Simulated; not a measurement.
# BSb, r2SCAN: a self-consistent calculation at fixed positions

Program: an electronic-structure code (development build), plane waves with its own PAW datasets. The cell is a known structure type with other elements put in, then strained and with its atoms displaced. It was generated, and needn't be a real material.

## Input

Lengths are in Å, energies in eV and positions fractional. Keys for the starting density, mixing and convergence are left out.

```yaml
crystal:
  lattice:
    - [0.025069, 2.765603, 2.809735]
    - [2.66209, 0.069535, 2.765268]
    - [2.689841, 2.748888, 0.041784]
  atoms:
    - { symbol: B, position: [0.082253, 0.914607, 0.01631] }
    - { symbol: Sb, position: [0.572676, 0.503712, 0.445014] }
kpoints:
  mp_grid: { grid: [6, 6, 6], shift: [0.0, 0.5, 0.5] }
magnetization:
  spin_polarized: false
scf:
  occupations: { method: fermi_dirac }
  lower_state_search: "off"
hamiltonian:
  pseudopotentials: { kind: paw }
  xc: r2scan
basis:
  ecutwfc: 500
```

## Result

- Free energy: -6653.2109 eV per cell, -3326.6054 eV per atom (its zero depends on the PAW datasets)
- Energy extrapolated to zero smearing: -6653.1937 eV per cell
- Valence electrons: 18
- k-points at the start of the run: 108
- Spin: not polarised

Electrons near each atom are the smooth valence density's integral over a sphere (radii in Å: B 1.15, Sb 1.40). The spheres may overlap, only waves up to 11 Å⁻¹ are summed, and the values aren't ionic charges.

| Atom | Electrons |
|---|---|
| B 1 | 2.29 |
| Sb 2 | 12.93 |

Long-wave Fourier components of the smooth valence density, as the integral over the cell of the density times exp(-iG·r), in electrons:

| h k l | d, Å | Re | Im |
|---|---|---|---|
| 1 1 1 | 3.189 | -7.75 | 1.13 |
| 1 0 0 | 3.149 | -7.01 | 3.35 |
| 0 0 1 | 3.126 | -7.20 | -3.24 |
| 0 1 0 | 3.083 | -7.86 | 0.93 |
| 1 1 0 | 2.766 | 8.39 | -3.75 |
| 1 0 1 | 2.721 | 8.90 | -1.53 |
| 0 1 1 | 2.663 | 8.44 | 2.94 |
| 2 1 1 | 1.971 | 5.01 | -3.37 |
| 1 1 2 | 1.922 | 5.70 | 1.11 |
| 1 0 -1 | 1.920 | 4.12 | -4.10 |
| 1 2 1 | 1.917 | 5.75 | -0.73 |
| 0 1 -1 | 1.910 | 5.41 | -1.80 |
| 1 -1 0 | 1.885 | 5.05 | -2.52 |
| 2 2 1 | 1.676 | -3.74 | 2.65 |

This state isn't known to be the ground state.
